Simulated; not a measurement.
# Ir2Ga4, PBE with spin-orbit coupling: a self-consistent calculation at fixed positions

Program: an electronic-structure code (development build), plane waves with its own PAW datasets. The cell is a known structure type with other elements put in, then strained and with its atoms displaced. It was generated, and needn't be a real material.

## Input

Lengths are in Å, energies in eV and positions fractional. Keys for the starting density, mixing and convergence are left out.

```yaml
crystal:
  lattice:
    - [-0.016581, 4.697898, -0.026445]
    - [-0.020903, -2.373349, 4.324102]
    - [4.210238, 2.334534, -0.040731]
  atoms:
    - { symbol: Ir, position: [0.03315, 0.029412, 0.017382] }
    - { symbol: Ir, position: [0.255127, 0.501755, 0.467519] }
    - { symbol: Ga, position: [0.580914, 0.983519, 0.71294] }
    - { symbol: Ga, position: [0.338508, 0.962894, 0.305508] }
    - { symbol: Ga, position: [0.59753, 0.490674, 0.827805] }
    - { symbol: Ga, position: [0.915914, 0.445011, 0.163992] }
kpoints:
  mp_grid: { grid: [5, 4, 4], shift: [0.0, 0.5, 0.5] }
magnetization:
  noncollinear: true
  spin_orbit: true
scf:
  occupations: { method: fermi_dirac }
hamiltonian:
  pseudopotentials: { kind: paw_fr }
  xc: pbe
basis:
  ecutwfc: 420
```

## Result

- Free energy: -39066.5512 eV per cell, -6511.0919 eV per atom (its zero depends on the PAW datasets)
- Energy extrapolated to zero smearing: -39066.5143 eV per cell
- Valence electrons: 86
- k-points at the start of the run: 40
- Spin: spinor wavefunctions, with every site's spin moment under 0.01 μB

Electrons near each atom are the smooth valence density's integral over a sphere (radii in Å: Ir 1.40, Ga 1.40). The spheres may overlap, only waves up to 11 Å⁻¹ are summed, and the values aren't ionic charges.

| Atom | Electrons |
|---|---|
| Ir 1 | 16.28 |
| Ir 2 | 16.13 |
| Ga 3 | 12.63 |
| Ga 4 | 12.63 |
| Ga 5 | 12.50 |
| Ga 6 | 12.73 |

Long-wave Fourier components of the smooth valence density, as its integral over the cell times exp(-iG·r), in electrons:

| h k l | d, Å | Re | Im |
|---|---|---|---|
| 0 1 0 | 4.310 | 0.09 | -2.92 |
| 0 0 1 | 4.218 | 4.54 | -3.39 |
| 1 -1 1 | 3.720 | 8.62 | -1.92 |
| 1 -1 0 | 3.720 | -5.26 | 2.22 |
| 1 0 0 | 3.710 | -2.39 | -7.17 |
| 1 0 1 | 3.673 | 0.12 | -3.20 |
| 0 1 -1 | 3.035 | 7.23 | -5.62 |
| 0 1 1 | 2.995 | 4.52 | -4.01 |
| 1 -2 1 | 2.370 | -3.73 | -1.53 |
| 1 -2 0 | 2.360 | -3.38 | -1.25 |
| 1 1 0 | 2.353 | -0.84 | -9.93 |
| 2 -1 1 | 2.349 | -1.59 | 4.33 |
| 1 1 1 | 2.334 | -0.78 | -8.56 |
| 1 0 -1 | 2.334 | 22.9 | 26.0 |

This state isn't known to be the ground state.
